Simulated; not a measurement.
# Sb2Be2Na2, a composed functional: a self-consistent calculation at fixed positions

Program: an electronic-structure code (development build), plane waves with its own PAW datasets. The cell is a slab in vacuum. It was generated, and needn't be a real material.

## Input

Lengths are in Å, energies in eV and positions fractional. Keys for the starting density, mixing and convergence are left out.

```yaml
crystal:
  lattice:
    - [4.150166, 0.0, 0.0]
    - [0.234946, -9.271871, 0.0]
    - [0.0, 0.0, 19.53928601]
  atoms:
    - { symbol: Sb, position: [0.928201, 0.278464, 0.56497899] }
    - { symbol: Sb, position: [0.410027, 0.749384, 0.51567834] }
    - { symbol: Be, position: [0.882357, 0.76509, 0.55022286] }
    - { symbol: Be, position: [0.403034, 0.217988, 0.49712625] }
    - { symbol: Na, position: [0.867311, 0.989644, 0.43988857] }
    - { symbol: Na, position: [0.950825, 0.505863, 0.43502101] }
kpoints:
  mp_grid: { grid: [4, 2, 1], shift: [0.5, 0.0, 0.0] }
magnetization:
  spin_polarized: false
scf:
  occupations: { method: methfessel_paxton, width: 0.1349 }
  lower_state_search: "off"
hamiltonian:
  pseudopotentials: { kind: paw }
  xc: { exchange: r2scan, correlation: pbesol }
efield:
  axis: 3
  dipole_correction: true
  amplitude: -0.108
basis:
  ecutwfc: 500
```

## Result

- Free energy: -16182.4461 eV per cell, -2697.0744 eV per atom (its zero depends on the PAW datasets)
- Energy extrapolated to zero smearing: -16182.4481 eV per cell
- Valence electrons: 52
- k-points at the start of the run: 4
- Spin: not polarised

Electrons near each atom are the smooth valence density's integral over a sphere (radii in Å: Sb 1.40, Be 1.31, Na 1.40). The spheres may overlap, only waves up to 11 Å⁻¹ are summed, and the values aren't ionic charges.

| Atom | Electrons |
|---|---|
| Sb 1 | 13.02 |
| Sb 2 | 13.35 |
| Be 3 | 1.90 |
| Be 4 | 1.44 |
| Na 5 | 8.17 |
| Na 6 | 8.14 |

Long-wave Fourier components of the smooth valence density, as its integral over the cell times exp(-iG·r), in electrons:

| h k l | d, Å | Re | Im |
|---|---|---|---|
| 0 0 1 | 19.539 | -48.6 | 1.30 |
| 0 0 2 | 9.770 | 39.2 | -2.13 |
| 0 1 0 | 9.272 | -2.05 | 1.06 |
| 0 1 1 | 8.377 | 5.64 | -2.66 |
| 0 1 -1 | 8.377 | -2.14 | -1.27 |
| 0 1 2 | 6.725 | -7.61 | 5.68 |
| 0 1 -2 | 6.725 | 5.73 | 3.10 |
| 0 0 3 | 6.513 | -26.2 | 2.33 |
| 0 1 3 | 5.330 | 7.48 | -9.24 |
| 0 1 -3 | 5.330 | -7.76 | -5.84 |
| 0 0 4 | 4.885 | 12.4 | -2.11 |
| 0 2 0 | 4.636 | -9.85 | 4.19 |
| 0 2 1 | 4.511 | 8.25 | -15.0 |
| 0 2 -1 | 4.511 | 11.2 | 7.42 |

This state isn't known to be the ground state.
